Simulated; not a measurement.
# Gd2Pd2, PBE: a self-consistent calculation at fixed positions

Program: an electronic-structure code (development build), plane waves with its own PAW datasets. The cell is strained, with displaced atoms. It was generated, and needn't be a real material.

## Input

Lengths are in Å, energies in eV and positions fractional. Keys for the starting density, mixing and convergence are left out.

```yaml
crystal:
  lattice:
    - [3.66537, 0.006573, -0.015358]
    - [1.823405, -5.211977, -0.022347]
    - [0.018696, -0.012646, -4.498506]
  atoms:
    - { symbol: Gd, position: [0.182754, 0.743521, 0.773451] }
    - { symbol: Gd, position: [0.871146, 0.247632, 0.220887] }
    - { symbol: Pd, position: [0.491576, 0.183487, 0.71843] }
    - { symbol: Pd, position: [0.509789, 0.860238, 0.215859] }
kpoints:
  mp_grid: { grid: [5, 4, 4], shift: [0.0, 0.0, 0.5] }
magnetization:
  spin_polarized: false
scf:
  occupations: { method: fermi_dirac }
  lower_state_search: "off"
hamiltonian:
  pseudopotentials: { kind: paw }
  xc: pbe
basis:
  ecutwfc: 420
```

## Result

- Free energy: -32598.3040 eV per cell, -8149.5760 eV per atom (its zero depends on the PAW datasets)
- Energy extrapolated to zero smearing: -32597.4656 eV per cell
- Valence electrons: 72
- k-points at the start of the run: 40
- Spin: not polarised

Electrons near each atom are the smooth valence density's integral over a sphere (radii in Å: Gd 1.40, Pd 1.40). The spheres may overlap, only waves up to 11 Å⁻¹ are summed, and the values aren't ionic charges.

| Atom | Electrons |
|---|---|
| Gd 1 | 16.03 |
| Gd 2 | 16.06 |
| Pd 3 | 17.45 |
| Pd 4 | 17.53 |

Long-wave Fourier components of the smooth valence density, as its integral over the cell times exp(-iG·r), in electrons:

| h k l | d, Å | Re | Im |
|---|---|---|---|
| 0 1 0 | 5.215 | 15.8 | -2.26 |
| 0 0 1 | 4.498 | 4.76 | 0.13 |
| 1 0 0 | 3.462 | -12.8 | -2.11 |
| 1 1 0 | 3.454 | 4.55 | -0.65 |
| 0 1 1 | 3.416 | -1.14 | 0.47 |
| 0 1 -1 | 3.397 | 2.56 | 7.52 |
| 1 1 1 | 2.753 | -26.0 | -0.14 |
| 1 0 1 | 2.752 | 18.5 | -2.48 |
| 1 0 -1 | 2.736 | -15.2 | 2.90 |
| 1 1 -1 | 2.727 | 29.7 | -8.11 |
| 0 2 0 | 2.608 | -27.3 | 1.46 |
| 1 -1 0 | 2.527 | -24.1 | 1.67 |
| 1 2 0 | 2.518 | -2.78 | -0.99 |
| 0 2 1 | 2.261 | 13.3 | -1.20 |

This state isn't known to be the ground state.
